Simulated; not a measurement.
# S4Au2Ta2, PBE: a self-consistent calculation at fixed positions

Program: an electronic-structure code (development build), plane waves with its own PAW datasets. The cell is a known structure type with other elements put in, then strained and with its atoms displaced. It was generated, and needn't be a real material.

## Input

Lengths are in Å, energies in eV and positions fractional. Keys for the starting density, mixing and convergence are left out.

```yaml
crystal:
  lattice:
    - [1.626795, 2.761175, -0.026018]
    - [-1.669295, 2.785712, -0.009601]
    - [-0.076662, -0.096027, 15.156655]
  atoms:
    - { symbol: S, position: [0.951097, 0.0194, 0.161091] }
    - { symbol: S, position: [0.014822, 0.991005, 0.663902] }
    - { symbol: S, position: [0.994806, 0.960097, 0.347586] }
    - { symbol: S, position: [0.955446, 0.050295, 0.847891] }
    - { symbol: Au, position: [0.017339, 0.996038, 0.507157] }
    - { symbol: Au, position: [0.996535, 0.042963, 0.000177] }
    - { symbol: Ta, position: [0.320471, 0.316104, 0.246777] }
    - { symbol: Ta, position: [0.654386, 0.702124, 0.75608] }
kpoints:
  mp_grid: { grid: [6, 6, 2], shift: [0.5, 0.5, 0.5] }
magnetization:
  spin_polarized: false
scf:
  occupations: { method: fermi_dirac }
  lower_state_search: "off"
hamiltonian:
  pseudopotentials: { kind: paw }
  xc: pbe
basis:
  ecutwfc: 420
```

## Result

- Free energy: -49775.6755 eV per cell, -6221.9594 eV per atom (its zero depends on the PAW datasets)
- Energy extrapolated to zero smearing: -49775.6555 eV per cell
- Valence electrons: 88
- k-points at the start of the run: 36
- Spin: not polarised

Electrons near each atom are the smooth valence density's integral over a sphere (radii in Å: S 1.32, Au 1.40, Ta 1.40). The spheres may overlap, only waves up to 11 Å⁻¹ are summed, and the values aren't ionic charges.

| Atom | Electrons |
|---|---|
| S 1 | 5.98 |
| S 2 | 5.88 |
| S 3 | 5.69 |
| S 4 | 5.93 |
| Au 5 | 17.80 |
| Au 6 | 17.84 |
| Ta 7 | 11.92 |
| Ta 8 | 11.97 |

Long-wave Fourier components of the smooth valence density, as its integral over the cell times exp(-iG·r), in electrons:

| h k l | d, Å | Re | Im |
|---|---|---|---|
| 0 0 1 | 15.155 | 0.85 | 0.85 |
| 0 0 2 | 7.578 | 3.63 | -0.66 |
| 0 0 3 | 5.052 | -1.56 | 1.91 |
| 0 0 4 | 3.789 | 34.4 | -1.90 |
| 0 0 5 | 3.031 | 2.02 | 2.63 |
| 0 1 0 | 2.852 | 26.8 | -2.74 |
| 1 0 0 | 2.814 | 24.9 | -0.21 |
| 0 1 1 | 2.804 | -11.2 | -2.90 |
| 0 1 -1 | 2.802 | 10.3 | -5.18 |
| 1 0 -1 | 2.775 | 9.87 | 2.60 |
| 1 1 0 | 2.773 | 22.5 | -2.84 |
| 1 0 1 | 2.760 | -10.1 | 1.95 |
| 1 1 -1 | 2.734 | -10.5 | -2.73 |
| 1 1 1 | 2.722 | 9.60 | -1.15 |

This state isn't known to be the ground state.
